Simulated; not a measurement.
# S4GeHgCu2, r2SCAN: a self-consistent calculation at fixed positions

Program: an electronic-structure code (development build), plane waves with its own PAW datasets. The cell matches entry 1532032 of the Crystallography Open Database, at 1.032 times its volume per atom.

## Input

Lengths are in Å, energies in eV and positions fractional. Keys for the starting density, mixing and convergence are left out.

```yaml
crystal:
  lattice:
    - [0.0, 5.54603, 0.0]
    - [5.54603, 0.0, 0.0]
    - [2.773015, 2.773015, -5.327566]
  atoms:
    - { symbol: S, position: [0.4, 0.4, 0.7358] }
    - { symbol: S, position: [0.6, 0.1358, 0.2642] }
    - { symbol: S, position: [0.8642, 0.8642, 0.7358] }
    - { symbol: S, position: [0.1358, 0.6, 0.2642] }
    - { symbol: Ge, position: [0.5, 0.5, 0.0] }
    - { symbol: Hg, position: [0.0, 0.0, 0.0] }
    - { symbol: Cu, position: [0.75, 0.25, 0.5] }
    - { symbol: Cu, position: [0.25, 0.75, 0.5] }
kpoints:
  mp_grid: { grid: [4, 4, 4], shift: [0.0, 0.0, 0.0] }
magnetization:
  spin_polarized: false
scf:
  occupations: { method: cold, width: 0.0129 }
  lower_state_search: "off"
hamiltonian:
  pseudopotentials: { kind: paw }
  xc: r2scan
basis:
  ecutwfc: 500
```

## Result

- Free energy: -35019.3770 eV per cell, -4377.4221 eV per atom (its zero depends on the PAW datasets)
- Energy extrapolated to zero smearing: -35019.3770 eV per cell
- Valence electrons: 96
- k-points at the start of the run: 13
- Spin: not polarised

Electrons near each atom are the smooth valence density's integral over a sphere (radii in Å: S 1.32, Ge 1.40, Hg 1.40, Cu 1.40). The spheres may overlap, only waves up to 11 Å⁻¹ are summed, and the values aren't ionic charges.

| Atom | Electrons |
|---|---|
| S 1 | 5.42 |
| S 2 | 5.42 |
| S 3 | 5.42 |
| S 4 | 5.42 |
| Ge 5 | 13.11 |
| Hg 6 | 18.65 |
| Cu 7 | 18.67 |
| Cu 8 | 18.67 |

Long-wave Fourier components of the smooth valence density, as its integral over the cell times exp(-iG·r), in electrons:

| h k l | d, Å | Re | Im |
|---|---|---|---|
| 0 0 1 | 5.328 | -7.25 | 0.00 |
| 0 1 0 | 4.920 | 3.38 | 0.00 |
| 0 1 1 | 4.920 | 3.38 | 0.00 |
| 1 0 0 | 4.920 | 3.38 | 0.00 |
| 1 0 1 | 4.920 | 3.38 | 0.00 |
| 1 1 1 | 3.922 | -6.34 | 0.00 |
| 1 -1 0 | 3.922 | -6.34 | 0.00 |
| 1 1 0 | 3.158 | 52.6 | 11.2 |
| 1 1 2 | 3.158 | 52.6 | -11.2 |
| 1 -1 1 | 3.158 | 52.6 | 11.2 |
| 1 -1 -1 | 3.158 | 52.6 | -11.2 |
| 0 1 2 | 2.991 | 3.92 | 0.00 |
| 0 1 -1 | 2.991 | 3.92 | 0.00 |
| 1 0 2 | 2.991 | 3.92 | 0.00 |

This state isn't known to be the ground state.
